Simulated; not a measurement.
# Se3Ho2Rb2, PBE +U: a self-consistent calculation at fixed positions

Program: an electronic-structure code (development build), plane waves with its own PAW datasets. The cell is a crystal's, with a point defect. It was generated, and needn't be a real material.

## Input

Lengths are in Å, energies in eV and positions fractional. Keys for the starting density, mixing and convergence are left out.

```yaml
crystal:
  lattice:
    - [6.337102, 3.404539, -0.095073]
    - [-2.200648, 3.557446, -0.023223]
    - [-2.224155, 1.121747, 7.800308]
  atoms:
    - { symbol: Se, position: [0.620246, 0.143387, 0.695439] }
    - { symbol: Se, position: [0.389077, 0.840659, 0.305118] }
    - { symbol: Se, position: [0.871577, 0.34661, 0.308594] }
    - { symbol: Ho, position: [0.259792, 0.258663, 0.513295] }
    - { symbol: Ho, position: [0.747546, 0.742751, 0.495855] }
    - { symbol: Rb, position: [0.012641, 0.005891, 0.00412] }
    - { symbol: Rb, position: [0.491593, 0.52995, 0.998086] }
  symmetry: { detect: false, time_reversal: true }
kpoints:
  mp_grid: { grid: [3, 5, 3], shift: [0.0, 0.0, 0.0] }
magnetization:
  spin_polarized: true
scf:
  occupations: { method: fermi_dirac }
  lower_state_search: "off"
hamiltonian:
  pseudopotentials: { kind: paw }
  xc: pbe
  hubbard:
    projectors: all-electron-ortho-atomic
    sites: [{ species: Ho, l: f, u: 7.01, j: 0.48 }]
basis:
  ecutwfc: 420
```

## Result

- Free energy: -45590.1061 eV per cell, -6512.8723 eV per atom (its zero depends on the PAW datasets)
- Energy extrapolated to zero smearing: -45590.0912 eV per cell
- Valence electrons: 108
- k-points at the start of the run: 23
- Spin: collinear
- Total spin moment of the cell: about 7.9 μB

Electrons near each atom are the smooth valence density's integral over a sphere (radii in Å: Se 1.40, Ho 1.40, Rb 1.40). The spheres may overlap, only waves up to 11 Å⁻¹ are summed, and the values aren't ionic charges. The spin moments are the program's own, from other spheres that don't overlap.

| Atom | Electrons | Spin moment, μB |
|---|---|---|
| Se 1 | 15.16 | 0.00 |
| Se 2 | 15.14 | 0.00 |
| Se 3 | 15.13 | 0.00 |
| Ho 4 | 19.02 | 3.03 |
| Ho 5 | 18.71 | 4.04 |
| Rb 6 | 7.46 | 0.02 |
| Rb 7 | 7.48 | 0.01 |

Long-wave Fourier components of the smooth valence density, as its integral over the cell times exp(-iG·r), in electrons:

| h k l | d, Å | Re | Im |
|---|---|---|---|
| 0 0 1 | 7.794 | -38.7 | -13.1 |
| 1 0 0 | 7.067 | -13.5 | 10.3 |
| 1 0 -1 | 5.770 | 11.4 | 4.37 |
| 1 0 1 | 4.826 | -1.27 | -13.1 |
| 0 1 0 | 4.045 | 6.09 | -9.27 |
| 0 1 1 | 4.021 | 10.8 | 12.2 |
| 0 0 2 | 3.897 | 12.9 | 6.63 |
| 1 0 -2 | 3.702 | 5.66 | -12.9 |
| 1 -1 -1 | 3.665 | -14.6 | -11.5 |
| 2 0 0 | 3.533 | -17.4 | 13.0 |
| 1 -1 0 | 3.532 | 4.25 | 4.20 |
| 1 1 0 | 3.490 | -14.7 | -12.1 |
| 2 0 -1 | 3.457 | 5.01 | -4.16 |
| 1 1 1 | 3.346 | 3.70 | -1.37 |

This state isn't known to be the ground state. An open f shell has many self-consistent states, and a run often ends in a higher one.
